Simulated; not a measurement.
# Eu4O6, r2SCAN +U: a self-consistent calculation at fixed positions

Program: an electronic-structure code (development build), plane waves with its own PAW datasets. The cell is a known structure type with other elements put in, at an estimated volume. It was generated, and needn't be a real material.

## Input

Lengths are in Å, energies in eV and positions fractional. Keys for the starting density, mixing and convergence are left out.

```yaml
crystal:
  lattice:
    - [7.900522, 0.0, 0.0]
    - [-1.97513, 3.421029, 0.0]
    - [0.0, 0.0, 6.18257]
  atoms:
    - { symbol: Eu, position: [0.16665, 0.6667, 0.25], spin: 7.0 }
    - { symbol: Eu, position: [0.66665, 0.6667, 0.25], spin: 7.0 }
    - { symbol: Eu, position: [0.33335, 0.3333, 0.75], spin: 7.0 }
    - { symbol: Eu, position: [0.83335, 0.3333, 0.75], spin: 7.0 }
    - { symbol: O, position: [0.125, 0.25, 0.0], spin: 0.0 }
    - { symbol: O, position: [0.625, 0.25, 0.0], spin: 0.0 }
    - { symbol: O, position: [0.375, 0.0, 0.0], spin: 0.0 }
    - { symbol: O, position: [0.875, 0.0, 0.0], spin: 0.0 }
    - { symbol: O, position: [0.0, 0.75, 0.0], spin: 0.0 }
    - { symbol: O, position: [0.5, 0.75, 0.0], spin: 0.0 }
kpoints:
  mp_grid: { grid: [3, 5, 3], shift: [0.0, 0.5, 0.0] }
magnetization:
  spin_polarized: true
scf:
  occupations: { method: methfessel_paxton, width: 0.0602 }
hamiltonian:
  pseudopotentials: { kind: paw }
  xc: r2scan
  hubbard: { projectors: atomic, sites: [{ species: Eu, l: f, u_eff: 3.85 }] }
basis:
  ecutwfc: 500
```

## Result

- Free energy: -38519.9269 eV per cell, -3851.9927 eV per atom (its zero depends on the PAW datasets)
- Energy extrapolated to zero smearing: -38519.9271 eV per cell
- Valence electrons: 104
- k-points at the start of the run: 23
- Spin: collinear
- Total spin moment of the cell: about 26.0 μB

Electrons near each atom are the smooth valence density's integral over a sphere (radii in Å: Eu 1.40, O 0.95). The spheres may overlap, only waves up to 11 Å⁻¹ are summed, and the values aren't ionic charges. The spin moments are the program's own, from other spheres that don't overlap.

| Atom | Electrons | Spin moment, μB |
|---|---|---|
| Eu 1 | 15.19 | 6.48 |
| Eu 2 | 15.19 | 6.48 |
| Eu 3 | 15.19 | 6.48 |
| Eu 4 | 15.19 | 6.48 |
| O 5 | 5.70 | -0.50 |
| O 6 | 5.70 | -0.50 |
| O 7 | 5.70 | -0.48 |
| O 8 | 5.70 | -0.48 |
| O 9 | 5.70 | -0.48 |
| O 10 | 5.70 | -0.48 |

Long-wave Fourier components of the smooth valence density, as its integral over the cell times exp(-iG·r), in electrons:

| h k l | d, Å | Re | Im |
|---|---|---|---|
| 0 0 1 | 6.183 | 33.8 | 0.00 |
| 0 1 0 | 3.421 | -12.5 | 0.00 |
| 2 0 0 | 3.421 | -12.5 | 0.00 |
| 2 -1 0 | 3.421 | -12.5 | 0.00 |
| 0 0 2 | 3.091 | -12.9 | 0.00 |
| 0 1 1 | 2.993 | 42.6 | 0.00 |
| 0 1 -1 | 2.993 | -25.5 | 0.00 |
| 2 0 1 | 2.993 | -25.5 | 0.00 |
| 2 0 -1 | 2.993 | 42.6 | 0.00 |
| 2 -1 1 | 2.993 | 42.6 | 0.00 |
| 2 -1 -1 | 2.993 | -25.5 | 0.00 |
| 0 1 2 | 2.294 | 21.2 | 0.00 |
| 0 1 -2 | 2.294 | 21.9 | 0.00 |
| 2 0 2 | 2.294 | 21.9 | 0.00 |

This state isn't known to be the ground state.
